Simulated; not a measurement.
# Ni2MnGe, r2SCAN with spin-orbit coupling: a self-consistent calculation at fixed positions

Program: an electronic-structure code (development build), plane waves with its own PAW datasets. The cell is a known structure type with other elements put in, then strained and with its atoms displaced. It was generated, and needn't be a real material.

## Input

Lengths are in Å, energies in eV and positions fractional. Keys for the starting density, mixing and convergence are left out.

```yaml
crystal:
  lattice:
    - [0.114113, 2.589872, 2.860632]
    - [2.903539, -0.044188, 3.018933]
    - [2.867181, 2.711814, -0.00783]
  atoms:
    - { symbol: Ni, position: [0.221683, 0.20656, 0.258896], spin: 2, spin_axis: [0.72652, 0.68715, -0.00198] }
    - { symbol: Ni, position: [0.805738, 0.77963, 0.641174], spin: 2, spin_axis: [0.72652, 0.68715, -0.00198] }
    - { symbol: Mn, position: [0.022507, 0.001506, 0.969096], spin: 4.5, spin_axis: [0.72652, 0.68715, -0.00198] }
    - { symbol: Ge, position: [0.58749, 0.423915, 0.586728] }
kpoints:
  mp_grid: { grid: [6, 5, 6], shift: [0.5, 0.5, 0.0] }
magnetization:
  noncollinear: true
  spin_orbit: true
scf:
  occupations: { method: fermi_dirac }
hamiltonian:
  pseudopotentials: { kind: paw_fr }
  xc: r2scan
basis:
  ecutwfc: 500
```

## Result

- Free energy: -19889.5363 eV per cell, -4972.3841 eV per atom (its zero depends on the PAW datasets)
- Energy extrapolated to zero smearing: -19889.5013 eV per cell
- Valence electrons: 65
- k-points at the start of the run: 180
- Spin: spinor wavefunctions
- Total spin moment of the cell: about (2.8, 2.6, 0.0) μB

Electrons near each atom are the smooth valence density's integral over a sphere (radii in Å: Ni 1.38, Mn 1.40, Ge 1.40). The spheres may overlap, only waves up to 11 Å⁻¹ are summed, and the values aren't ionic charges. The spin moments are the program's own, under a smooth weight round each atom that overlaps its neighbours', so an atom can show some of a neighbour's spin and they needn't add up to the total.

| Atom | Electrons | Spin moment (x, y, z), μB |
|---|---|---|
| Ni 1 | 18.52 | 0.24, 0.22, 0.00 |
| Ni 2 | 18.39 | 0.23, 0.22, 0.00 |
| Mn 3 | 15.10 | 2.28, 2.16, -0.01 |
| Ge 4 | 14.06 | 0.01, 0.01, 0.00 |

Long-wave Fourier components of the smooth valence density, as the integral over the cell of the density times exp(-iG·r), in electrons:

| h k l | d, Å | Re | Im |
|---|---|---|---|
| 0 1 0 | 3.326 | 8.48 | -4.58 |
| 0 0 1 | 3.283 | -7.75 | 4.22 |
| 1 1 1 | 3.261 | -0.72 | 5.42 |
| 1 0 0 | 3.093 | 9.36 | 3.08 |
| 1 1 0 | 2.937 | -4.08 | -1.24 |
| 0 1 1 | 2.825 | -5.42 | -8.00 |
| 1 0 1 | 2.669 | -11.2 | -13.3 |
| 1 2 1 | 2.092 | 34.7 | 5.54 |
| 0 1 -1 | 2.037 | 28.2 | 0.04 |
| 1 0 -1 | 1.983 | 29.6 | -8.99 |
| 1 1 2 | 1.970 | 26.7 | 6.24 |
| 2 1 1 | 1.918 | 28.2 | -3.68 |
| 1 -1 0 | 1.911 | 30.7 | -9.50 |
| 1 2 0 | 1.801 | -12.1 | -3.74 |

This state isn't known to be the ground state.
